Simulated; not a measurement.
# Se8Os5Tl, r2SCAN: a self-consistent calculation at fixed positions

Program: an electronic-structure code (development build), plane waves with its own PAW datasets. The cell is a known structure type with other elements put in, then strained and with its atoms displaced. It was generated, and needn't be a real material.

## Input

Lengths are in Å, energies in eV and positions fractional. Keys for the starting density, mixing and convergence are left out.

```yaml
crystal:
  lattice:
    - [-0.099481, 3.703394, 0.014604]
    - [9.407802, -2.110474, 0.084614]
    - [2.186098, -0.097945, -8.819249]
  atoms:
    - { symbol: Se, position: [0.945773, 0.873731, 0.672735] }
    - { symbol: Se, position: [0.096246, 0.141216, 0.352309] }
    - { symbol: Os, position: [0.767995, 0.604706, 0.843582] }
    - { symbol: Os, position: [0.224743, 0.405221, 0.140006] }
    - { symbol: Se, position: [0.70892, 0.363856, 0.006647] }
    - { symbol: Se, position: [0.371345, 0.656301, 0.987558] }
    - { symbol: Os, position: [0.092146, 0.31413, 0.515863] }
    - { symbol: Os, position: [0.864718, 0.725798, 0.481864] }
    - { symbol: Se, position: [0.595179, 0.172302, 0.640426] }
    - { symbol: Se, position: [0.447755, 0.822047, 0.319773] }
    - { symbol: Se, position: [0.262766, 0.528678, 0.656151] }
    - { symbol: Se, position: [0.690451, 0.466722, 0.330461] }
    - { symbol: Os, position: [0.450435, 0.006607, 0.48169] }
    - { symbol: Tl, position: [0.021688, 0.012777, 0.000425] }
kpoints:
  mp_grid: { grid: [5, 2, 2], shift: [0.5, 0.5, 0.5] }
magnetization:
  spin_polarized: false
scf:
  occupations: { method: fermi_dirac, width: 0.1465 }
  lower_state_search: "off"
hamiltonian:
  pseudopotentials: { kind: paw }
  xc: r2scan
basis:
  ecutwfc: 500
```

## Result

- Free energy: -112267.5518 eV per cell, -8019.1108 eV per atom (its zero depends on the PAW datasets)
- Energy extrapolated to zero smearing: -112267.1814 eV per cell
- Valence electrons: 221
- k-points at the start of the run: 10
- Spin: not polarised

Electrons near each atom are the smooth valence density's integral over a sphere (radii in Å: Se 1.40, Os 1.40, Tl 1.40). The spheres may overlap, only waves up to 11 Å⁻¹ are summed, and the values aren't ionic charges.

| Atom | Electrons |
|---|---|
| Se 1 | 15.23 |
| Se 2 | 15.51 |
| Os 3 | 15.09 |
| Os 4 | 15.13 |
| Se 5 | 15.60 |
| Se 6 | 15.48 |
| Os 7 | 15.08 |
| Os 8 | 14.81 |
| Se 9 | 15.60 |
| Se 10 | 15.29 |
| Se 11 | 15.07 |
| Se 12 | 15.13 |
| Os 13 | 15.22 |
| Tl 14 | 11.11 |

Long-wave Fourier components of the smooth valence density, as its integral over the cell times exp(-iG·r), in electrons:

| h k l | d, Å | Re | Im |
|---|---|---|---|
| 0 1 0 | 9.097 | -19.8 | 0.20 |
| 0 0 1 | 8.840 | -32.5 | -1.89 |
| 0 1 1 | 7.226 | -42.7 | 3.47 |
| 0 1 -1 | 5.715 | -15.7 | 4.77 |
| 0 2 0 | 4.548 | 8.09 | 3.48 |
| 0 2 1 | 4.487 | 35.1 | 1.16 |
| 0 0 2 | 4.420 | 30.0 | 1.27 |
| 0 1 2 | 4.394 | -15.6 | -4.77 |
| 0 2 -1 | 3.711 | -10.4 | -0.85 |
| 1 -1 0 | 3.662 | 11.6 | 1.66 |
| 0 1 -2 | 3.658 | 20.1 | -10.9 |
| 0 2 2 | 3.613 | 10.5 | -6.03 |
| 1 0 0 | 3.589 | -0.20 | 0.08 |
| 1 -1 -1 | 3.451 | -6.18 | 4.34 |

This state isn't known to be the ground state.
